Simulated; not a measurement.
# Ti2Pb4, PBE: a self-consistent calculation at fixed positions

Program: an electronic-structure code (development build), plane waves with its own PAW datasets. The cell is disordered. It was generated, and needn't be a real material.

## Input

Lengths are in Å, energies in eV and positions fractional. Keys for the starting density, mixing and convergence are left out.

```yaml
crystal:
  lattice:
    - [5.613557, 1.388437, 0.574741]
    - [-0.150748, 5.325499, -0.187249]
    - [1.199929, -0.641162, 5.215606]
  atoms:
    - { symbol: Ti, position: [0.17768, 0.765703, 0.685711] }
    - { symbol: Ti, position: [0.898251, 0.851304, 0.28169] }
    - { symbol: Pb, position: [0.23838, 0.328764, 0.230388] }
    - { symbol: Pb, position: [0.490268, 0.772048, 0.046463] }
    - { symbol: Pb, position: [0.422007, 0.206905, 0.657876] }
    - { symbol: Pb, position: [0.883098, 0.309185, 0.724868] }
kpoints:
  mp_grid: { grid: [4, 4, 4], shift: [0.5, 0.0, 0.5] }
magnetization:
  spin_polarized: false
scf:
  occupations: { method: fermi_dirac }
  lower_state_search: "off"
hamiltonian:
  pseudopotentials: { kind: paw }
  xc: pbe
basis:
  ecutwfc: 420
```

## Result

- Free energy: -52620.9243 eV per cell, -8770.1540 eV per atom (its zero depends on the PAW datasets)
- Energy extrapolated to zero smearing: -52620.7969 eV per cell
- Valence electrons: 80
- k-points at the start of the run: 32
- Spin: not polarised

Electrons near each atom are the smooth valence density's integral over a sphere (radii in Å: Ti 1.40, Pb 1.40). The spheres may overlap, only waves up to 11 Å⁻¹ are summed, and the values aren't ionic charges.

| Atom | Electrons |
|---|---|
| Ti 1 | 10.68 |
| Ti 2 | 10.60 |
| Pb 3 | 12.25 |
| Pb 4 | 12.16 |
| Pb 5 | 12.28 |
| Pb 6 | 12.19 |

Long-wave Fourier components of the smooth valence density, as its integral over the cell times exp(-iG·r), in electrons:

| h k l | d, Å | Re | Im |
|---|---|---|---|
| 1 0 0 | 5.372 | 0.49 | -12.7 |
| 0 1 0 | 5.072 | 2.09 | -1.88 |
| 0 0 1 | 5.030 | -1.64 | 5.38 |
| 1 0 1 | 4.472 | -9.00 | 0.50 |
| 1 1 0 | 4.306 | -4.69 | 4.33 |
| 0 1 -1 | 4.075 | -11.4 | 11.3 |
| 1 1 1 | 3.381 | 7.08 | 0.35 |
| 1 -1 1 | 3.328 | 12.0 | -11.4 |
| 1 -1 0 | 3.277 | 0.50 | 1.71 |
| 0 1 1 | 3.217 | 6.83 | 6.63 |
| 1 0 -1 | 3.189 | -7.67 | 2.78 |
| 1 1 -1 | 3.171 | -10.2 | -23.8 |
| 2 0 1 | 2.776 | 3.63 | 0.21 |
| 2 1 0 | 2.689 | 15.5 | 8.48 |

This state isn't known to be the ground state.
